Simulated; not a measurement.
# BiBa2Sb2, r2SCAN: a self-consistent calculation at fixed positions

Program: an electronic-structure code (development build), plane waves with its own PAW datasets. The cell is strained, with displaced atoms. It was generated, and needn't be a real material.

## Input

Lengths are in Å, energies in eV and positions fractional. Keys for the starting density, mixing and convergence are left out.

```yaml
crystal:
  lattice:
    - [-2.484698, 3.96017, 5.022534]
    - [4.895979, -0.015814, -0.023335]
    - [2.459383, 3.922821, -5.005812]
  atoms:
    - { symbol: Bi, position: [0.001364, 0.993459, 0.006348] }
    - { symbol: Ba, position: [0.719889, 0.207092, 0.281344] }
    - { symbol: Ba, position: [0.277119, 0.777567, 0.718853] }
    - { symbol: Sb, position: [0.68686, 0.496464, 0.699081] }
    - { symbol: Sb, position: [0.295668, 0.507352, 0.292801] }
kpoints:
  mp_grid: { grid: [3, 4, 3], shift: [0.5, 0.5, 0.0] }
magnetization:
  spin_polarized: false
scf:
  occupations: { method: gaussian, width: 0.0109 }
  lower_state_search: "off"
hamiltonian:
  pseudopotentials: { kind: paw }
  xc: r2scan
basis:
  ecutwfc: 500
```

## Result

- Free energy: -37343.1040 eV per cell, -7468.6208 eV per atom (its zero depends on the PAW datasets)
- Energy extrapolated to zero smearing: -37343.1034 eV per cell
- Valence electrons: 65
- k-points at the start of the run: 18
- Spin: not polarised

Electrons near each atom are the smooth valence density's integral over a sphere (radii in Å: Bi 1.40, Ba 1.40, Sb 1.40). The spheres may overlap, only waves up to 11 Å⁻¹ are summed, and the values aren't ionic charges.

| Atom | Electrons |
|---|---|
| Bi 1 | 12.79 |
| Ba 2 | 7.34 |
| Ba 3 | 7.34 |
| Sb 4 | 13.09 |
| Sb 5 | 13.09 |

Long-wave Fourier components of the smooth valence density, as its integral over the cell times exp(-iG·r), in electrons:

| h k l | d, Å | Re | Im |
|---|---|---|---|
| 1 0 0 | 6.205 | 1.29 | -0.59 |
| 0 0 1 | 6.179 | 2.22 | -0.68 |
| 1 0 -1 | 5.002 | 23.9 | 0.96 |
| 1 -1 -1 | 4.414 | -10.3 | -1.13 |
| 0 1 0 | 4.381 | -9.59 | 0.84 |
| 1 -1 0 | 4.171 | 6.59 | 0.36 |
| 0 1 1 | 4.147 | 7.09 | -0.41 |
| 1 0 1 | 3.941 | 2.79 | -1.83 |
| 2 -1 -1 | 3.220 | 22.2 | 0.28 |
| 1 -1 -2 | 3.202 | 20.7 | 0.07 |
| 0 1 -1 | 3.187 | 20.0 | 0.81 |
| 1 1 0 | 3.183 | 22.1 | 0.96 |
| 2 0 0 | 3.102 | -12.8 | -1.83 |
| 0 0 2 | 3.090 | -13.7 | -1.42 |

This state isn't known to be the ground state.
